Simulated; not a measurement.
# Co2As2, PBEsol: a self-consistent calculation at fixed positions

Program: an electronic-structure code (development build), plane waves with its own PAW datasets. The cell is a known structure type with other elements put in, at an estimated volume. It was generated, and needn't be a real material.

## Input

Lengths are in Å, energies in eV and positions fractional. Keys for the starting density, mixing and convergence are left out.

```yaml
crystal:
  lattice:
    - [5.09619841, 2.5480992, 2.5480992]
    - [2.5480992, 5.09619841, 2.5480992]
    - [2.5480992, 2.5480992, 5.09619841]
  atoms:
    - { symbol: Co, position: [0.0, 0.0, 0.0], spin: 4.0 }
    - { symbol: Co, position: [0.5, 0.5, 0.5], spin: 4.0 }
    - { symbol: As, position: [0.25, 0.25, 0.25] }
    - { symbol: As, position: [0.75, 0.75, 0.75] }
kpoints:
  mp_grid: { grid: [6, 6, 6], shift: [0.0, 0.0, 0.0] }
magnetization:
  spin_polarized: true
scf:
  occupations: { method: fermi_dirac }
hamiltonian:
  pseudopotentials: { kind: paw }
  xc: pbesol
basis:
  ecutwfc: 420
```

## Result

- Free energy: -19810.8305 eV per cell, -4952.7076 eV per atom (its zero depends on the PAW datasets)
- Energy extrapolated to zero smearing: -19810.7249 eV per cell
- Valence electrons: 64
- k-points at the start of the run: 32
- Spin: collinear
- Total spin moment of the cell: about 2.0 μB

Electrons near each atom are the smooth valence density's integral over a sphere (radii in Å: Co 1.39, As 1.40). The spheres may overlap, only waves up to 11 Å⁻¹ are summed, and the values aren't ionic charges. The spin moments are the program's own, from other spheres that don't overlap.

| Atom | Electrons | Spin moment, μB |
|---|---|---|
| Co 1 | 16.48 | 0.99 |
| Co 2 | 16.48 | 0.99 |
| As 3 | 14.04 | -0.01 |
| As 4 | 14.04 | -0.01 |

Long-wave Fourier components of the smooth valence density, as the integral over the cell of the density times exp(-iG·r), in electrons:

| h k l | d, Å | Re | Im |
|---|---|---|---|
| 1 0 1 | 2.942 | 5.14 | 0.00 |
| 1 1 0 | 2.942 | 5.14 | 0.00 |
| 0 1 1 | 2.942 | 5.14 | 0.00 |
| 2 2 2 | 2.942 | 5.14 | 0.00 |
| 2 1 1 | 2.548 | 40.6 | 0.00 |
| 1 1 2 | 2.548 | 40.6 | 0.00 |
| 1 2 1 | 2.548 | 40.6 | 0.00 |
| 1 0 -1 | 1.802 | 30.2 | 0.00 |
| 0 1 -1 | 1.802 | 30.2 | 0.00 |
| 1 -1 0 | 1.802 | 30.2 | 0.00 |
| 3 2 3 | 1.802 | 30.2 | 0.00 |
| 3 3 2 | 1.802 | 30.2 | 0.00 |
| 2 3 3 | 1.802 | 30.2 | 0.00 |
| 2 0 0 | 1.537 | 4.12 | 0.00 |

This state isn't known to be the ground state.
